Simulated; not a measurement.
# KIS3, r2SCAN: a self-consistent calculation at fixed positions

Program: an electronic-structure code (development build), plane waves with its own PAW datasets. The cell is a known structure type with other elements put in, at an estimated volume. It was generated, and needn't be a real material.

## Input

Lengths are in Å, energies in eV and positions fractional. Keys for the starting density, mixing and convergence are left out.

```yaml
crystal:
  lattice:
    - [3.559542, 2.055105, 2.905437]
    - [-3.559542, 2.055105, 2.905437]
    - [0.0, -4.11021, 2.905437]
  atoms:
    - { symbol: K, position: [0.3119, 0.3119, 0.3119] }
    - { symbol: I, position: [0.8033, 0.8033, 0.8033] }
    - { symbol: S, position: [0.8117, 0.3986, 0.8117] }
    - { symbol: S, position: [0.8117, 0.8117, 0.3986] }
    - { symbol: S, position: [0.3986, 0.8117, 0.8117] }
kpoints:
  mp_grid: { grid: [4, 4, 4], shift: [0.0, 0.0, 0.0] }
magnetization:
  spin_polarized: false
scf:
  occupations: { method: fermi_dirac }
  lower_state_search: "off"
hamiltonian:
  pseudopotentials: { kind: paw }
  xc: r2scan
basis:
  ecutwfc: 500
```

## Result

- Free energy: -11783.9618 eV per cell, -2356.7924 eV per atom (its zero depends on the PAW datasets)
- Energy extrapolated to zero smearing: -11783.9617 eV per cell
- Valence electrons: 44
- k-points at the start of the run: 13
- Spin: not polarised

Electrons near each atom are the smooth valence density's integral over a sphere (radii in Å: K 1.40, I 1.40, S 1.32). The spheres may overlap, only waves up to 11 Å⁻¹ are summed, and the values aren't ionic charges.

| Atom | Electrons |
|---|---|
| K 1 | 7.79 |
| I 2 | 16.09 |
| S 3 | 5.75 |
| S 4 | 5.75 |
| S 5 | 5.75 |

Long-wave Fourier components of the smooth valence density, as its integral over the cell times exp(-iG·r), in electrons:

| h k l | d, Å | Re | Im |
|---|---|---|---|
| 0 0 1 | 5.033 | 1.53 | 12.0 |
| 0 1 0 | 5.033 | 1.53 | 12.0 |
| 1 0 0 | 5.033 | 1.53 | 12.0 |
| 0 1 -1 | 3.559 | 14.6 | 0.00 |
| 1 0 -1 | 3.559 | 14.6 | 0.00 |
| 1 -1 0 | 3.559 | 14.6 | 0.00 |
| 0 1 1 | 3.559 | -13.7 | 6.66 |
| 1 0 1 | 3.559 | -13.7 | 6.66 |
| 1 1 0 | 3.559 | -13.7 | 6.66 |
| 1 1 -1 | 2.906 | -2.35 | -0.70 |
| 1 -1 1 | 2.906 | -2.35 | -0.70 |
| 1 -1 -1 | 2.906 | -2.35 | 0.70 |
| 1 1 1 | 2.905 | 3.87 | -4.58 |
| 0 0 2 | 2.517 | -11.5 | 12.7 |

This state isn't known to be the ground state.
